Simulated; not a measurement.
# SmP2Co2, a composed functional: a self-consistent calculation at fixed positions

Program: an electronic-structure code (development build), plane waves with its own PAW datasets. The cell is a known structure type with other elements put in, at an estimated volume. It was generated, and needn't be a real material.

## Input

Lengths are in Å, energies in eV and positions fractional. Keys for the starting density, mixing and convergence are left out.

```yaml
crystal:
  lattice:
    - [0.0, 4.065369, 0.0]
    - [4.065369, 0.0, 0.0]
    - [2.032685, 2.032685, -5.148712]
  atoms:
    - { symbol: Sm, position: [0.0, 0.0, 0.0] }
    - { symbol: P, position: [0.3728, 0.3728, 0.2544] }
    - { symbol: P, position: [0.6272, 0.6272, 0.7456] }
    - { symbol: Co, position: [0.75, 0.25, 0.5] }
    - { symbol: Co, position: [0.25, 0.75, 0.5] }
kpoints:
  mp_grid: { grid: [5, 5, 4], shift: [0.0, 0.0, 0.0] }
magnetization:
  spin_polarized: false
scf:
  occupations: { method: fermi_dirac }
hamiltonian:
  pseudopotentials: { kind: paw }
  xc: { exchange: r2scan, correlation: pbesol }
basis:
  ecutwfc: 500
```

## Result

- Free energy: -20062.5073 eV per cell, -4012.5015 eV per atom (its zero depends on the PAW datasets)
- Energy extrapolated to zero smearing: -20062.3582 eV per cell
- Valence electrons: 60
- k-points at the start of the run: 51 (the crystal's symmetry wasn't imposed)
- Spin: not polarised

Electrons near each atom are the smooth valence density's integral over a sphere (radii in Å: Sm 1.40, P 1.39, Co 1.39). The spheres may overlap, only waves up to 11 Å⁻¹ are summed, and the values aren't ionic charges.

| Atom | Electrons |
|---|---|
| Sm 1 | 13.68 |
| P 2 | 4.68 |
| P 3 | 4.68 |
| Co 4 | 16.76 |
| Co 5 | 16.76 |

Long-wave Fourier components of the smooth valence density, as its integral over the cell times exp(-iG·r), in electrons:

| h k l | d, Å | Re | Im |
|---|---|---|---|
| 0 0 1 | 5.149 | -18.1 | 0.00 |
| 0 1 1 | 3.781 | 6.83 | 0.00 |
| 1 0 1 | 3.781 | 6.83 | 0.00 |
| 0 1 0 | 3.781 | 6.83 | 0.00 |
| 1 0 0 | 3.781 | 6.83 | 0.00 |
| 1 -1 0 | 2.875 | -13.3 | 0.00 |
| 1 1 1 | 2.875 | -13.3 | 0.00 |
| 0 1 2 | 2.623 | 9.39 | 0.00 |
| 1 0 2 | 2.623 | 9.39 | 0.00 |
| 0 1 -1 | 2.623 | 9.39 | 0.00 |
| 1 0 -1 | 2.623 | 9.38 | 0.00 |
| 0 0 2 | 2.574 | 28.0 | 0.00 |
| 1 1 2 | 2.510 | 29.9 | 0.00 |
| 1 -1 1 | 2.510 | 29.9 | 0.00 |

This state isn't known to be the ground state.
